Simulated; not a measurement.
# Ni2Nd4O8, a composed functional: a self-consistent calculation at fixed positions

Program: an electronic-structure code (development build), plane waves with its own PAW datasets. The cell is strained, with displaced atoms. It was generated, and needn't be a real material.

## Input

Lengths are in Å, energies in eV and positions fractional. Keys for the starting density, mixing and convergence are left out.

```yaml
crystal:
  lattice:
    - [-5.587972, 0.022733, -0.018759]
    - [0.023656, -5.651039, -0.075019]
    - [2.815104, 0.069791, 5.766291]
  atoms:
    - { symbol: Ni, position: [0.013372, 0.024585, 0.019499] }
    - { symbol: Ni, position: [0.510997, 0.473823, 0.000832] }
    - { symbol: Nd, position: [0.340729, 0.972655, 0.728349] }
    - { symbol: Nd, position: [0.853998, 0.49253, 0.735762] }
    - { symbol: Nd, position: [0.664707, 0.952641, 0.272474] }
    - { symbol: Nd, position: [0.136645, 0.495791, 0.268557] }
    - { symbol: O, position: [0.729211, 0.747072, 0.96855] }
    - { symbol: O, position: [0.738036, 0.233582, 0.004974] }
    - { symbol: O, position: [0.258558, 0.26327, 0.0053] }
    - { symbol: O, position: [0.223636, 0.777142, 0.959011] }
    - { symbol: O, position: [0.186459, 0.943031, 0.347044] }
    - { symbol: O, position: [0.703704, 0.600129, 0.38148] }
    - { symbol: O, position: [0.808622, 0.046015, 0.621882] }
    - { symbol: O, position: [0.308961, 0.46142, 0.644236] }
kpoints:
  mp_grid: { grid: [4, 3, 3], shift: [0.0, 0.0, 0.5] }
magnetization:
  spin_polarized: false
scf:
  occupations: { method: fermi_dirac }
  lower_state_search: "off"
hamiltonian:
  pseudopotentials: { kind: paw }
  xc:
    exchange: { pbe: { weight: 1.0, kappa: 0.735, mu: 0.1046 } }
    correlation: lyp
basis:
  ecutwfc: 420
```

## Result

- Free energy: -44841.5961 eV per cell, -3202.9712 eV per atom (its zero depends on the PAW datasets)
- Energy extrapolated to zero smearing: -44840.5616 eV per cell
- Valence electrons: 140
- k-points at the start of the run: 19
- Spin: not polarised

Electrons near each atom are the smooth valence density's integral over a sphere (radii in Å: Ni 1.38, Nd 1.40, O 0.95). The spheres may overlap, only waves up to 11 Å⁻¹ are summed, and the values aren't ionic charges.

| Atom | Electrons |
|---|---|
| Ni 1 | 18.26 |
| Ni 2 | 18.30 |
| Nd 3 | 11.66 |
| Nd 4 | 11.65 |
| Nd 5 | 11.84 |
| Nd 6 | 11.62 |
| O 7 | 5.68 |
| O 8 | 5.71 |
| O 9 | 5.70 |
| O 10 | 5.68 |
| O 11 | 5.63 |
| O 12 | 5.69 |
| O 13 | 5.62 |
| O 14 | 5.61 |

Long-wave Fourier components of the smooth valence density, as its integral over the cell times exp(-iG·r), in electrons:

| h k l | d, Å | Re | Im |
|---|---|---|---|
| 0 0 1 | 5.755 | 34.8 | 0.05 |
| 0 1 0 | 5.649 | 1.04 | 1.36 |
| 1 0 -1 | 5.041 | -2.30 | 1.84 |
| 1 0 0 | 5.013 | 2.18 | 0.56 |
| 0 1 -1 | 4.088 | -3.94 | -4.08 |
| 0 1 1 | 3.977 | 3.85 | -9.98 |
| 1 -1 0 | 3.786 | 18.6 | -0.03 |
| 1 1 -1 | 3.770 | 15.0 | -4.70 |
| 1 -1 -1 | 3.753 | 12.0 | 1.51 |
| 1 1 0 | 3.714 | 14.9 | -3.43 |
| 1 0 -2 | 3.174 | -1.61 | 5.08 |
| 1 0 1 | 3.152 | 0.35 | -4.06 |
| 0 0 2 | 2.878 | 16.7 | 0.09 |
| 0 2 0 | 2.825 | 43.1 | 6.08 |

This state isn't known to be the ground state.
